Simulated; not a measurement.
# S4Nb2Ca2, PBE: a self-consistent calculation at fixed positions

Program: an electronic-structure code (development build), plane waves with its own PAW datasets. The cell is a known structure type with other elements put in, then strained and with its atoms displaced. It was generated, and needn't be a real material.

## Input

Lengths are in Å, energies in eV and positions fractional. Keys for the starting density, mixing and convergence are left out.

```yaml
crystal:
  lattice:
    - [1.741436, 3.000213, 0.001695]
    - [-1.741524, 3.000264, 0.001266]
    - [0.0019, 0.007558, 15.343179]
  atoms:
    - { symbol: S, position: [0.380993, 0.300739, 0.153436] }
    - { symbol: S, position: [0.614932, 0.742171, 0.65104] }
    - { symbol: S, position: [0.299157, 0.32865, 0.351817] }
    - { symbol: S, position: [0.630756, 0.721533, 0.855905] }
    - { symbol: Nb, position: [0.983677, 0.974523, 0.243488] }
    - { symbol: Nb, position: [0.090557, 0.953868, 0.739062] }
    - { symbol: Ca, position: [0.953487, 0.016825, 0.004922] }
    - { symbol: Ca, position: [0.056645, 0.956633, 0.495471] }
kpoints:
  mp_grid: { grid: [6, 6, 2], shift: [0.5, 0.5, 0.5] }
magnetization:
  spin_polarized: false
scf:
  occupations: { method: gaussian, width: 0.1495 }
  lower_state_search: "off"
hamiltonian:
  pseudopotentials: { kind: paw }
  xc: pbe
basis:
  ecutwfc: 420
```

## Result

- Free energy: -16354.0205 eV per cell, -2044.2526 eV per atom (its zero depends on the PAW datasets)
- Energy extrapolated to zero smearing: -16353.9856 eV per cell
- Valence electrons: 70
- k-points at the start of the run: 36
- Spin: not polarised

Electrons near each atom are the smooth valence density's integral over a sphere (radii in Å: S 1.32, Nb 1.40, Ca 1.40). The spheres may overlap, only waves up to 11 Å⁻¹ are summed, and the values aren't ionic charges.

| Atom | Electrons |
|---|---|
| S 1 | 5.63 |
| S 2 | 5.78 |
| S 3 | 5.42 |
| S 4 | 5.37 |
| Nb 5 | 11.46 |
| Nb 6 | 11.61 |
| Ca 7 | 8.50 |
| Ca 8 | 8.51 |

Long-wave Fourier components of the smooth valence density, as its integral over the cell times exp(-iG·r), in electrons:

| h k l | d, Å | Re | Im |
|---|---|---|---|
| 0 0 1 | 15.343 | -0.30 | -0.72 |
| 0 0 2 | 7.672 | -11.7 | -2.28 |
| 0 0 3 | 5.114 | 0.88 | -0.72 |
| 0 0 4 | 3.836 | 17.8 | 4.61 |
| 0 0 5 | 3.069 | -1.14 | -1.97 |
| 0 1 0 | 3.012 | 21.5 | 4.36 |
| 1 0 0 | 3.012 | 16.5 | -3.98 |
| 1 1 0 | 3.000 | 18.0 | 0.57 |
| 1 0 1 | 2.956 | -2.48 | 2.26 |
| 0 1 1 | 2.956 | -8.62 | -1.52 |
| 0 1 -1 | 2.956 | 8.77 | -2.86 |
| 1 0 -1 | 2.955 | 1.32 | 6.59 |
| 1 1 1 | 2.945 | 10.3 | 1.28 |
| 1 1 -1 | 2.944 | -9.96 | 2.46 |

This state isn't known to be the ground state.
